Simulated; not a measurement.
# Ir3ScB, PBE with spin-orbit coupling: a self-consistent calculation at fixed positions

Program: an electronic-structure code (development build), plane waves with its own PAW datasets. The cell is strained, with displaced atoms. It was generated, and needn't be a real material.

## Input

Lengths are in Å, energies in eV and positions fractional. Keys for the starting density, mixing and convergence are left out.

```yaml
crystal:
  lattice:
    - [3.939718, -0.035807, -0.015473]
    - [-0.035807, 3.874417, -0.094566]
    - [-0.015473, -0.094566, 3.917295]
  atoms:
    - { symbol: Ir, position: [0.997766, 0.501349, 0.492815], spin: 1, spin_axis: [-0.00395, -0.02413, 0.9997] }
    - { symbol: Ir, position: [0.506614, 0.981079, 0.508751], spin: 1, spin_axis: [-0.00395, -0.02413, 0.9997] }
    - { symbol: Ir, position: [0.524864, 0.524798, 0.012912], spin: 1, spin_axis: [-0.00395, -0.02413, 0.9997] }
    - { symbol: Sc, position: [0.954522, 0.01243, 0.984472] }
    - { symbol: B, position: [0.530066, 0.522599, 0.46632] }
kpoints:
  mp_grid: { grid: [5, 5, 5], shift: [0.5, 0.0, 0.0] }
magnetization:
  noncollinear: true
  spin_orbit: true
scf:
  occupations: { method: fermi_dirac, width: 0.0947 }
hamiltonian:
  pseudopotentials: { kind: paw_fr }
  xc: pbe
basis:
  ecutwfc: 420
```

## Result

- Free energy: -38192.5965 eV per cell, -7638.5193 eV per atom (its zero depends on the PAW datasets)
- Energy extrapolated to zero smearing: -38192.5699 eV per cell
- Valence electrons: 65
- k-points at the start of the run: 125
- Spin: spinor wavefunctions, with every site's spin moment under 0.01 μB

Electrons near each atom are the smooth valence density's integral over a sphere (radii in Å: Ir 1.40, Sc 1.40, B 1.15). The spheres may overlap, only waves up to 11 Å⁻¹ are summed, and the values aren't ionic charges.

| Atom | Electrons |
|---|---|
| Ir 1 | 16.72 |
| Ir 2 | 16.84 |
| Ir 3 | 16.84 |
| Sc 4 | 10.22 |
| B 5 | 5.24 |

Long-wave Fourier components of the smooth valence density, as its integral over the cell times exp(-iG·r), in electrons:

| h k l | d, Å | Re | Im |
|---|---|---|---|
| 1 0 0 | 3.939 | -6.56 | 5.23 |
| 0 0 1 | 3.914 | -6.40 | -0.54 |
| 0 1 0 | 3.870 | -6.29 | 3.14 |
| 0 1 -1 | 2.821 | -2.08 | -3.03 |
| 1 0 -1 | 2.788 | -2.20 | 1.67 |
| 1 -1 0 | 2.787 | -2.27 | 3.37 |
| 1 0 1 | 2.765 | -2.20 | 3.03 |
| 1 1 0 | 2.736 | -2.59 | -2.78 |
| 0 1 1 | 2.687 | -1.69 | 2.06 |
| 1 -1 1 | 2.302 | 24.8 | 0.32 |
| 1 1 -1 | 2.286 | 25.1 | 0.14 |
| 1 -1 -1 | 2.240 | 24.3 | 1.15 |
| 1 1 1 | 2.201 | 23.1 | -0.57 |
| 2 0 0 | 1.970 | 20.1 | -0.09 |

This state isn't known to be the ground state.
